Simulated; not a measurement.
# Cu2Ag2S2, PBE +U: a self-consistent calculation at fixed positions

Program: an electronic-structure code (development build), plane waves with its own PAW datasets. The cell matches entry 9011275 of the Crystallography Open Database, at 0.990 times its volume per atom.

## Input

Lengths are in Å, energies in eV and positions fractional. Keys for the starting density, mixing and convergence are left out.

```yaml
crystal:
  lattice:
    - [2.0228322, 3.29763012, 0.0]
    - [2.0228322, -3.29763012, 0.0]
    - [0.0, 0.0, -7.9408249]
  atoms:
    - { symbol: Cu, position: [0.4328, 0.5672, 0.7514] }
    - { symbol: Cu, position: [0.5672, 0.4328, 0.2514] }
    - { symbol: Ag, position: [0.995, 0.005, 0.5] }
    - { symbol: Ag, position: [0.005, 0.995, 0.0] }
    - { symbol: S, position: [0.7859, 0.2141, 0.7516] }
    - { symbol: S, position: [0.2141, 0.7859, 0.2516] }
kpoints:
  mp_grid: { grid: [5, 5, 3], shift: [0.0, 0.0, 0.5] }
magnetization:
  spin_polarized: true
scf:
  occupations: { method: fermi_dirac }
hamiltonian:
  pseudopotentials: { kind: paw }
  xc: pbe
  hubbard:
    projectors: all-electron-ortho-atomic
    sites: [{ species: Cu, l: d, u: 2.89, j: 0.81 }]
basis:
  ecutwfc: 420
```

## Result

- Free energy: -30235.7340 eV per cell, -5039.2890 eV per atom (its zero depends on the PAW datasets)
- Energy extrapolated to zero smearing: -30235.7336 eV per cell
- Valence electrons: 88
- k-points at the start of the run: 18
- Spin: collinear, with every site's spin moment under 0.01 μB

Electrons near each atom are the smooth valence density's integral over a sphere (radii in Å: Cu 1.40, Ag 1.40, S 1.32). The spheres may overlap, only waves up to 11 Å⁻¹ are summed, and the values aren't ionic charges.

| Atom | Electrons |
|---|---|
| Cu 1 | 18.77 |
| Cu 2 | 18.77 |
| Ag 3 | 18.03 |
| Ag 4 | 18.03 |
| S 5 | 5.55 |
| S 6 | 5.55 |

Long-wave Fourier components of the smooth valence density, as the integral over the cell of the density times exp(-iG·r), in electrons:

| h k l | d, Å | Re | Im |
|---|---|---|---|
| 0 0 2 | 3.970 | -10.1 | 0.71 |
| 0 1 0 | 3.449 | 0.91 | 0.00 |
| 1 0 0 | 3.449 | 0.91 | 0.00 |
| 1 -1 0 | 3.298 | 41.5 | 0.00 |
| 0 1 1 | 3.163 | -6.70 | 0.87 |
| 0 1 -1 | 3.163 | 6.70 | 0.87 |
| 1 0 1 | 3.163 | 6.70 | -0.87 |
| 1 0 -1 | 3.163 | -6.70 | -0.87 |
| 1 -1 1 | 3.046 | -24.3 | -1.38 |
| 1 -1 -1 | 3.046 | 24.3 | -1.38 |
| 0 1 2 | 2.604 | 46.4 | -0.42 |
| 0 1 -2 | 2.604 | 46.4 | 0.42 |
| 1 0 2 | 2.604 | 46.4 | -0.42 |
| 1 0 -2 | 2.604 | 46.4 | 0.42 |

This state isn't known to be the ground state.
